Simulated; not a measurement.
# La2Mn2S2P2, revPBE: a self-consistent calculation at fixed positions

Program: an electronic-structure code (development build), plane waves with its own PAW datasets. The cell is a known structure type with other elements put in, at an estimated volume. It was generated, and needn't be a real material.

## Input

Lengths are in Å, energies in eV and positions fractional. Keys for the starting density, mixing and convergence are left out.

```yaml
crystal:
  lattice:
    - [4.434543, 0.0, 0.0]
    - [0.0, 4.434543, 0.0]
    - [0.0, 0.0, 8.877634]
  atoms:
    - { symbol: La, position: [0.25, 0.25, 0.1531] }
    - { symbol: La, position: [0.75, 0.75, 0.8469] }
    - { symbol: Mn, position: [0.75, 0.25, 0.5], spin: 4.5, spin_axis: [0.44721, 0.0, 0.89443] }
    - { symbol: Mn, position: [0.25, 0.75, 0.5], spin: 4.5, spin_axis: [0.44721, 0.0, -0.89443] }
    - { symbol: S, position: [0.75, 0.25, 0.0] }
    - { symbol: S, position: [0.25, 0.75, 0.0] }
    - { symbol: P, position: [0.25, 0.25, 0.626] }
    - { symbol: P, position: [0.75, 0.75, 0.374] }
kpoints:
  mp_grid: { grid: [4, 4, 2], shift: [0.0, 0.0, 0.0] }
magnetization:
  noncollinear: true
  spin_orbit: false
scf:
  occupations: { method: fermi_dirac }
hamiltonian:
  pseudopotentials: { kind: paw }
  xc: revpbe
basis:
  ecutwfc: 420
```

## Result

- Free energy: -23651.3395 eV per cell, -2956.4174 eV per atom (its zero depends on the PAW datasets)
- Energy extrapolated to zero smearing: -23651.3213 eV per cell
- Valence electrons: 74
- k-points at the start of the run: 12
- Spin: spinor wavefunctions
- Total spin moment of the cell: about (0.0, 0.0, 0.0) μB

Electrons near each atom are the smooth valence density's integral over a sphere (radii in Å: La 1.40, Mn 1.40, S 1.32, P 1.39). The spheres may overlap, only waves up to 11 Å⁻¹ are summed, and the values aren't ionic charges. The spin moments are the program's own, under a smooth weight round each atom that overlaps its neighbours', so an atom can show some of a neighbour's spin and they needn't add up to the total.

| Atom | Electrons | Spin moment (x, y, z), μB |
|---|---|---|
| La 1 | 8.40 | 0.00, 0.00, 0.00 |
| La 2 | 8.40 | 0.00, 0.00, 0.00 |
| Mn 3 | 14.23 | 0.00, 0.00, 3.38 |
| Mn 4 | 14.23 | 0.00, 0.00, -3.38 |
| S 5 | 5.72 | 0.00, 0.00, -0.01 |
| S 6 | 5.72 | 0.00, 0.00, 0.01 |
| P 7 | 4.55 | 0.00, 0.00, 0.00 |
| P 8 | 4.55 | 0.00, 0.00, 0.00 |

Long-wave Fourier components of the smooth valence density, as its integral over the cell times exp(-iG·r), in electrons:

| h k l | d, Å | Re | Im |
|---|---|---|---|
| 0 0 1 | 8.878 | -12.9 | 0.00 |
| 0 0 2 | 4.439 | 28.8 | 0.00 |
| 0 1 1 | 3.967 | -5.51 | 0.00 |
| 0 1 -1 | 3.967 | 5.51 | 0.00 |
| 1 0 1 | 3.967 | -5.51 | 0.00 |
| 1 0 -1 | 3.967 | 5.51 | 0.00 |
| 0 1 2 | 3.137 | -12.1 | 0.00 |
| 0 1 -2 | 3.137 | 12.1 | 0.00 |
| 1 0 2 | 3.137 | -12.1 | 0.00 |
| 1 0 -2 | 3.137 | 12.1 | 0.00 |
| 1 1 0 | 3.136 | 14.4 | 0.00 |
| 1 -1 0 | 3.136 | -14.4 | 0.00 |
| 0 0 3 | 2.959 | -20.5 | 0.00 |
| 1 1 1 | 2.957 | -17.2 | 0.00 |

This state isn't known to be the ground state.
